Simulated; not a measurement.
# Cd3IS, r2SCAN: a self-consistent calculation at fixed positions

Program: an electronic-structure code (development build), plane waves with its own PAW datasets. The cell is a known structure type with other elements put in, at an estimated volume. It was generated, and needn't be a real material.

## Input

Lengths are in Å, energies in eV and positions fractional. Keys for the starting density, mixing and convergence are left out.

```yaml
crystal:
  lattice:
    - [5.127114, 0.0, 0.0]
    - [0.0, 5.127114, 0.0]
    - [0.0, 0.0, 5.127114]
  atoms:
    - { symbol: Cd, position: [0.515, 0.399, 0.016] }
    - { symbol: Cd, position: [0.016, 0.515, 0.399] }
    - { symbol: Cd, position: [0.399, 0.016, 0.515] }
    - { symbol: I, position: [0.0, 0.0, 0.0] }
    - { symbol: S, position: [0.536, 0.536, 0.536] }
kpoints:
  mp_grid: { grid: [4, 4, 4], shift: [0.0, 0.0, 0.0] }
magnetization:
  spin_polarized: false
scf:
  occupations: { method: fermi_dirac }
  lower_state_search: "off"
hamiltonian:
  pseudopotentials: { kind: paw }
  xc: r2scan
basis:
  ecutwfc: 500
```

## Result

- Free energy: -33238.1607 eV per cell, -6647.6321 eV per atom (its zero depends on the PAW datasets)
- Energy extrapolated to zero smearing: -33238.1214 eV per cell
- Valence electrons: 83
- k-points at the start of the run: 14
- Spin: not polarised

Electrons near each atom are the smooth valence density's integral over a sphere (radii in Å: Cd 1.40, I 1.40, S 1.32). The spheres may overlap, only waves up to 11 Å⁻¹ are summed, and the values aren't ionic charges.

| Atom | Electrons |
|---|---|
| Cd 1 | 18.67 |
| Cd 2 | 18.67 |
| Cd 3 | 18.67 |
| I 4 | 15.07 |
| S 5 | 5.34 |

Long-wave Fourier components of the smooth valence density, as its integral over the cell times exp(-iG·r), in electrons:

| h k l | d, Å | Re | Im |
|---|---|---|---|
| 0 0 1 | 5.127 | -4.31 | -9.24 |
| 0 1 0 | 5.127 | -4.31 | -9.24 |
| 1 0 0 | 5.127 | -4.31 | -9.24 |
| 0 1 1 | 3.625 | -0.03 | 1.51 |
| 0 1 -1 | 3.625 | 0.20 | -19.9 |
| 1 0 1 | 3.625 | -0.03 | 1.51 |
| 1 0 -1 | 3.625 | 0.20 | 19.9 |
| 1 1 0 | 3.625 | -0.03 | 1.51 |
| 1 -1 0 | 3.625 | 0.20 | -19.9 |
| 1 1 1 | 2.960 | 44.2 | 18.6 |
| 1 1 -1 | 2.960 | 38.0 | 6.54 |
| 1 -1 1 | 2.960 | 38.0 | 6.54 |
| 1 -1 -1 | 2.960 | 38.0 | -6.54 |
| 0 0 2 | 2.564 | 37.4 | 5.99 |

This state isn't known to be the ground state.
